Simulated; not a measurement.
# Be4O4, a composed functional: a self-consistent calculation at fixed positions

Program: an electronic-structure code (development build), plane waves with its own PAW datasets. The cell is disordered. It was generated, and needn't be a real material.

## Input

Lengths are in Å, energies in eV and positions fractional. Keys for the starting density, mixing and convergence are left out.

```yaml
crystal:
  lattice:
    - [3.906693, 0.393451, 0.753245]
    - [0.231291, 3.756398, -0.081436]
    - [0.728474, -1.14412, 4.041174]
  atoms:
    - { symbol: Be, position: [0.59806, 0.091038, 0.241399] }
    - { symbol: Be, position: [0.128869, 0.327131, 0.863543] }
    - { symbol: Be, position: [0.5832, 0.461492, 0.947088] }
    - { symbol: Be, position: [0.518249, 0.687066, 0.505473] }
    - { symbol: O, position: [0.847871, 0.007427, 0.539124] }
    - { symbol: O, position: [0.997536, 0.804651, 0.797548] }
    - { symbol: O, position: [0.266761, 0.93212, 0.027005] }
    - { symbol: O, position: [0.13936, 0.556453, 0.341174] }
kpoints:
  mp_grid: { grid: [5, 5, 5], shift: [0.5, 0.5, 0.5] }
magnetization:
  spin_polarized: false
scf:
  occupations: { method: fermi_dirac }
  lower_state_search: "off"
hamiltonian:
  pseudopotentials: { kind: paw }
  xc: { exchange: { rpbe: 0.65, pbe: 0.35 }, correlation: lyp }
basis:
  ecutwfc: 420
```

## Result

- Free energy: -2635.7653 eV per cell, -329.4707 eV per atom (its zero depends on the PAW datasets)
- Energy extrapolated to zero smearing: -2635.7348 eV per cell
- Valence electrons: 32
- k-points at the start of the run: 63
- Spin: not polarised

Electrons near each atom are the smooth valence density's integral over a sphere (radii in Å: Be 1.31, O 0.95). The spheres may overlap, only waves up to 11 Å⁻¹ are summed, and the values aren't ionic charges.

| Atom | Electrons |
|---|---|
| Be 1 | 2.43 |
| Be 2 | 2.33 |
| Be 3 | 2.62 |
| Be 4 | 2.41 |
| O 5 | 5.64 |
| O 6 | 5.70 |
| O 7 | 5.69 |
| O 8 | 5.67 |

Long-wave Fourier components of the smooth valence density, as the integral over the cell of the density times exp(-iG·r), in electrons:

| h k l | d, Å | Re | Im |
|---|---|---|---|
| 0 0 1 | 3.785 | -0.46 | 0.79 |
| 1 0 0 | 3.652 | 8.47 | -4.07 |
| 0 1 0 | 3.485 | 5.33 | 7.13 |
| 1 0 1 | 3.341 | -7.05 | -3.00 |
| 0 1 -1 | 3.175 | 4.18 | -3.11 |
| 1 1 0 | 2.944 | 3.99 | 7.06 |
| 1 -1 1 | 2.493 | 1.92 | -3.62 |
| 1 1 1 | 2.338 | -1.56 | -4.52 |
| 1 1 -1 | 2.310 | 1.51 | -9.21 |
| 1 -1 0 | 2.240 | -1.74 | -1.26 |
| 1 0 -1 | 2.236 | 1.02 | -6.64 |
| 0 1 1 | 2.208 | -0.07 | 5.66 |
| 1 0 2 | 2.025 | 0.18 | 3.14 |
| 0 1 -2 | 1.978 | 7.48 | 2.49 |

This state isn't known to be the ground state.
